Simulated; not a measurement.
# In2Ag4Tb2, r2SCAN: a self-consistent calculation at fixed positions

Program: an electronic-structure code (development build), plane waves with its own PAW datasets. The cell is strained, with displaced atoms. It was generated, and needn't be a real material.

## Input

Lengths are in Å, energies in eV and positions fractional. Keys for the starting density, mixing and convergence are left out.

```yaml
crystal:
  lattice:
    - [-3.510201, 6.984476, 3.510368]
    - [3.481839, 0.030947, 3.420112]
    - [3.540628, 3.521373, -0.027843]
  atoms:
    - { symbol: In, position: [0.010158, 0.033246, 0.895273] }
    - { symbol: In, position: [0.484283, 0.510097, 0.991774] }
    - { symbol: Ag, position: [0.138899, 0.441798, 0.227371] }
    - { symbol: Ag, position: [0.608242, 0.901891, 0.262536] }
    - { symbol: Ag, position: [0.355771, 0.111113, 0.789051] }
    - { symbol: Ag, position: [0.89557, 0.668554, 0.673954] }
    - { symbol: Tb, position: [0.258922, 0.770981, 0.521221] }
    - { symbol: Tb, position: [0.768592, 0.242939, 0.541719] }
kpoints:
  mp_grid: { grid: [3, 4, 5], shift: [0.0, 0.0, 0.0] }
magnetization:
  spin_polarized: false
scf:
  occupations: { method: methfessel_paxton, width: 0.0478 }
hamiltonian:
  pseudopotentials: { kind: paw }
  xc: r2scan
basis:
  ecutwfc: 500
```

## Result

- Free energy: -61543.6607 eV per cell, -7692.9576 eV per atom (its zero depends on the PAW datasets)
- Energy extrapolated to zero smearing: -61543.6617 eV per cell
- Valence electrons: 140
- k-points at the start of the run: 31
- Spin: not polarised

Electrons near each atom are the smooth valence density's integral over a sphere (radii in Å: In 1.40, Ag 1.40, Tb 1.40). The spheres may overlap, only waves up to 11 Å⁻¹ are summed, and the values aren't ionic charges.

| Atom | Electrons |
|---|---|
| In 1 | 11.59 |
| In 2 | 11.50 |
| Ag 3 | 18.23 |
| Ag 4 | 18.13 |
| Ag 5 | 18.18 |
| Ag 6 | 18.18 |
| Tb 7 | 16.90 |
| Tb 8 | 16.83 |

Long-wave Fourier components of the smooth valence density, as its integral over the cell times exp(-iG·r), in electrons:

| h k l | d, Å | Re | Im |
|---|---|---|---|
| 1 0 0 | 8.098 | 1.81 | -7.65 |
| 1 0 1 | 4.234 | -8.31 | -1.13 |
| 0 1 1 | 4.226 | 2.77 | 0.85 |
| 0 1 0 | 4.146 | 4.74 | 5.36 |
| 0 0 1 | 4.069 | -12.9 | 9.87 |
| 2 0 0 | 4.049 | -8.15 | 5.11 |
| 1 1 1 | 4.026 | -0.28 | 12.3 |
| 1 -1 0 | 3.979 | -15.3 | 2.83 |
| 1 -1 -1 | 3.518 | -12.1 | -6.05 |
| 2 0 1 | 3.499 | -16.0 | -7.23 |
| 1 1 0 | 3.456 | -10.4 | 4.89 |
| 1 0 -1 | 3.236 | -7.21 | -17.3 |
| 2 1 1 | 3.196 | 0.44 | -4.52 |
| 2 -1 0 | 3.184 | -2.93 | -3.12 |

This state isn't known to be the ground state.
